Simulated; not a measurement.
# P2Ir2Ba, a composed functional: a self-consistent calculation at fixed positions

Program: an electronic-structure code (development build), plane waves with its own PAW datasets. The cell is strained, with displaced atoms. It was generated, and needn't be a real material.

## Input

Lengths are in Å, energies in eV and positions fractional. Keys for the starting density, mixing and convergence are left out.

```yaml
crystal:
  lattice:
    - [-0.024612, 3.930858, -0.158816]
    - [4.114586, -0.024612, -0.108194]
    - [2.21734, 2.206119, -6.179821]
  atoms:
    - { symbol: P, position: [0.406877, 0.437451, 0.229214] }
    - { symbol: P, position: [0.717494, 0.630884, 0.722752] }
    - { symbol: Ir, position: [0.824877, 0.270373, 0.43907] }
    - { symbol: Ir, position: [0.237194, 0.762233, 0.494307] }
    - { symbol: Ba, position: [0.024795, 0.031615, 0.988317] }
kpoints:
  mp_grid: { grid: [3, 3, 2], shift: [0, 0, 0] }
magnetization:
  spin_polarized: false
scf:
  occupations: { method: fermi_dirac }
hamiltonian:
  pseudopotentials: { kind: paw }
  xc:
    exchange: hjs_pbesol
    correlation: pbesol
    exx: { coeff: 0.183, omega: 0.231 }
basis:
  ecutwfc: 420
```

## Result

The hybrid ran on the mesh above. Its free energy and density were then corrected to a 5×5×3 mesh, by adding the change that a PBEsol run showed between the two meshes.

- Free energy: -31024.6900 eV per cell, -6204.9380 eV per atom (its zero depends on the PAW datasets)
- Valence electrons: 54
- k-points at the start of the run: 10
- Spin: not polarised

Electrons near each atom are the smooth valence density's integral over a sphere (radii in Å: P 1.39, Ir 1.40, Ba 1.40). The spheres may overlap, only waves up to 11 Å⁻¹ are summed, and the values aren't ionic charges.

| Atom | Electrons |
|---|---|
| P 1 | 4.98 |
| P 2 | 5.17 |
| Ir 3 | 16.15 |
| Ir 4 | 16.30 |
| Ba 5 | 7.46 |

Long-wave Fourier components of the smooth valence density, as its integral over the cell times exp(-iG·r), in electrons:

| h k l | d, Å | Re | Im |
|---|---|---|---|
| 0 0 1 | 6.024 | -21.2 | -5.54 |
| 0 1 1 | 3.957 | -1.51 | -0.86 |
| 0 1 0 | 3.825 | -0.03 | 0.01 |
| 1 0 1 | 3.822 | -1.76 | 0.57 |
| 1 0 0 | 3.641 | 8.39 | -0.92 |
| 0 0 2 | 3.012 | 17.0 | 7.00 |
| 0 1 2 | 2.956 | 12.1 | 2.06 |
| 1 0 2 | 2.929 | 3.75 | -0.50 |
| 1 -1 0 | 2.859 | -12.3 | 1.29 |
| 1 1 1 | 2.815 | -12.8 | -0.58 |
| 0 1 -1 | 2.796 | 7.92 | -2.54 |
| 1 0 -1 | 2.696 | -2.83 | 1.37 |
| 1 1 2 | 2.651 | 19.7 | 1.61 |
| 1 -1 1 | 2.605 | 20.2 | 2.26 |

This state isn't known to be the ground state.
